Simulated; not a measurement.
# Al2Ag2Se4, PBE0: a self-consistent calculation at fixed positions

Program: an electronic-structure code (development build), plane waves with its own PAW datasets. The cell is a known structure type with other elements put in, at an estimated volume. It was generated, and needn't be a real material.

## Input

Lengths are in Å, energies in eV and positions fractional. Keys for the starting density, mixing and convergence are left out.

```yaml
crystal:
  lattice:
    - [0.0, 6.068938, 0.0]
    - [6.068938, 0.0, 0.0]
    - [3.034469, 3.034469, -5.701678]
  atoms:
    - { symbol: Al, position: [0.5, 0.5, 0.0] }
    - { symbol: Al, position: [0.25, 0.75, 0.5] }
    - { symbol: Ag, position: [0.0, 0.0, 0.0] }
    - { symbol: Ag, position: [0.75, 0.25, 0.5] }
    - { symbol: Se, position: [0.375, 0.385, 0.75] }
    - { symbol: Se, position: [0.615, 0.125, 0.25] }
    - { symbol: Se, position: [0.875, 0.865, 0.75] }
    - { symbol: Se, position: [0.135, 0.625, 0.25] }
kpoints:
  mp_grid: { grid: [2, 2, 2], shift: [0, 0, 0] }
magnetization:
  spin_polarized: false
scf:
  occupations: { method: fermi_dirac }
hamiltonian:
  pseudopotentials: { kind: paw }
  xc: pbe0
basis:
  ecutwfc: 420
```

## Result

The hybrid ran on the mesh above. Its free energy and density were then corrected to a 4×4×3 mesh, by adding the change that a PBE run showed between the two meshes.

- Free energy: -38149.6490 eV per cell, -4768.7061 eV per atom (its zero depends on the PAW datasets)
- Valence electrons: 108
- k-points at the start of the run: 4
- Spin: not polarised

Electrons near each atom are the smooth valence density's integral over a sphere (radii in Å: Al 1.40, Ag 1.40, Se 1.40). The spheres may overlap, only waves up to 11 Å⁻¹ are summed, and the values aren't ionic charges.

| Atom | Electrons |
|---|---|
| Al 1 | 1.92 |
| Al 2 | 1.92 |
| Ag 3 | 18.13 |
| Ag 4 | 18.13 |
| Se 5 | 15.11 |
| Se 6 | 15.11 |
| Se 7 | 15.11 |
| Se 8 | 15.11 |

Long-wave Fourier components of the smooth valence density, as its integral over the cell times exp(-iG·r), in electrons:

| h k l | d, Å | Re | Im |
|---|---|---|---|
| 0 1 0 | 5.357 | 13.6 | -13.6 |
| 0 1 1 | 5.357 | 13.6 | 13.6 |
| 1 0 0 | 5.357 | 13.6 | 13.6 |
| 1 0 1 | 5.357 | 13.6 | -13.6 |
| 1 1 0 | 3.429 | 28.9 | 47.2 |
| 1 1 2 | 3.429 | 28.9 | -47.2 |
| 1 -1 1 | 3.429 | 28.9 | 47.2 |
| 1 -1 -1 | 3.429 | 28.9 | -47.2 |
| 0 1 2 | 3.221 | 13.8 | -13.8 |
| 0 1 -1 | 3.221 | 13.8 | 13.8 |
| 1 0 2 | 3.221 | 13.8 | 13.8 |
| 1 0 -1 | 3.221 | 13.8 | -13.8 |
| 0 2 1 | 3.034 | -17.3 | 0.00 |
| 2 0 1 | 3.034 | -17.3 | 0.00 |

This state isn't known to be the ground state.
